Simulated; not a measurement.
# B2Na2P4K3, PBE: a self-consistent calculation at fixed positions

Program: an electronic-structure code (development build), plane waves with its own PAW datasets. The cell is a crystal's, with a point defect. It was generated, and needn't be a real material.

## Input

Lengths are in Å, energies in eV and positions fractional. Keys for the starting density, mixing and convergence are left out.

```yaml
crystal:
  lattice:
    - [0.020277, 4.981282, 0.001761]
    - [6.265909, -2.465187, -0.042561]
    - [0.015242, 2.486732, -10.275625]
  atoms:
    - { symbol: B, position: [0.508941, 0.995085, 0.001961] }
    - { symbol: Na, position: [0.307147, 0.458851, 0.870666] }
    - { symbol: Na, position: [0.713388, 0.54212, 0.129891] }
    - { symbol: P, position: [0.451401, 0.291444, 0.378291] }
    - { symbol: P, position: [0.539909, 0.690731, 0.624595] }
    - { symbol: K, position: [0.028159, 0.855235, 0.825165] }
    - { symbol: K, position: [0.972003, 0.135521, 0.178645] }
    - { symbol: B, position: [0.483675, 0.492627, 0.502534] }
    - { symbol: P, position: [0.343011, 0.772297, 0.090143] }
    - { symbol: P, position: [0.663704, 0.241926, 0.917411] }
    - { symbol: K, position: [0.825757, 0.242752, 0.594261] }
kpoints:
  mp_grid: { grid: [4, 3, 2], shift: [0.0, 0.5, 0.5] }
magnetization:
  spin_polarized: false
scf:
  occupations: { method: fermi_dirac, width: 0.0155 }
  lower_state_search: "off"
hamiltonian:
  pseudopotentials: { kind: paw }
  xc: pbe
basis:
  ecutwfc: 420
```

## Result

- Free energy: -10923.0980 eV per cell, -993.0089 eV per atom (its zero depends on the PAW datasets)
- Energy extrapolated to zero smearing: -10923.0952 eV per cell
- Valence electrons: 71
- k-points at the start of the run: 12
- Spin: not polarised

Electrons near each atom are the smooth valence density's integral over a sphere (radii in Å: B 1.15, Na 1.40, P 1.39, K 1.40). The spheres may overlap, only waves up to 11 Å⁻¹ are summed, and the values aren't ionic charges.

| Atom | Electrons |
|---|---|
| B 1 | 3.25 |
| Na 2 | 8.30 |
| Na 3 | 8.28 |
| P 4 | 4.56 |
| P 5 | 4.59 |
| K 6 | 7.82 |
| K 7 | 7.82 |
| B 8 | 3.01 |
| P 9 | 4.84 |
| P 10 | 4.73 |
| K 11 | 7.83 |

Long-wave Fourier components of the smooth valence density, as its integral over the cell times exp(-iG·r), in electrons:

| h k l | d, Å | Re | Im |
|---|---|---|---|
| 0 0 1 | 10.276 | 13.6 | 4.42 |
| 0 1 0 | 6.276 | -7.56 | -7.39 |
| 0 1 1 | 5.373 | -3.68 | 5.60 |
| 0 1 -1 | 5.339 | 4.28 | 7.04 |
| 0 0 2 | 5.138 | 1.60 | -6.49 |
| 1 0 1 | 4.531 | 6.73 | -3.13 |
| 1 0 0 | 4.527 | -2.55 | 5.94 |
| 1 -1 0 | 4.508 | 6.34 | 2.67 |
| 1 -1 1 | 4.502 | -2.02 | -5.85 |
| 0 1 2 | 3.990 | -2.44 | -2.97 |
| 0 1 -2 | 3.962 | -4.63 | -2.37 |
| 1 0 2 | 3.847 | 6.85 | -0.97 |
| 1 0 -1 | 3.840 | -4.19 | -4.65 |
| 1 -1 -1 | 3.835 | 5.30 | -0.52 |

This state isn't known to be the ground state.
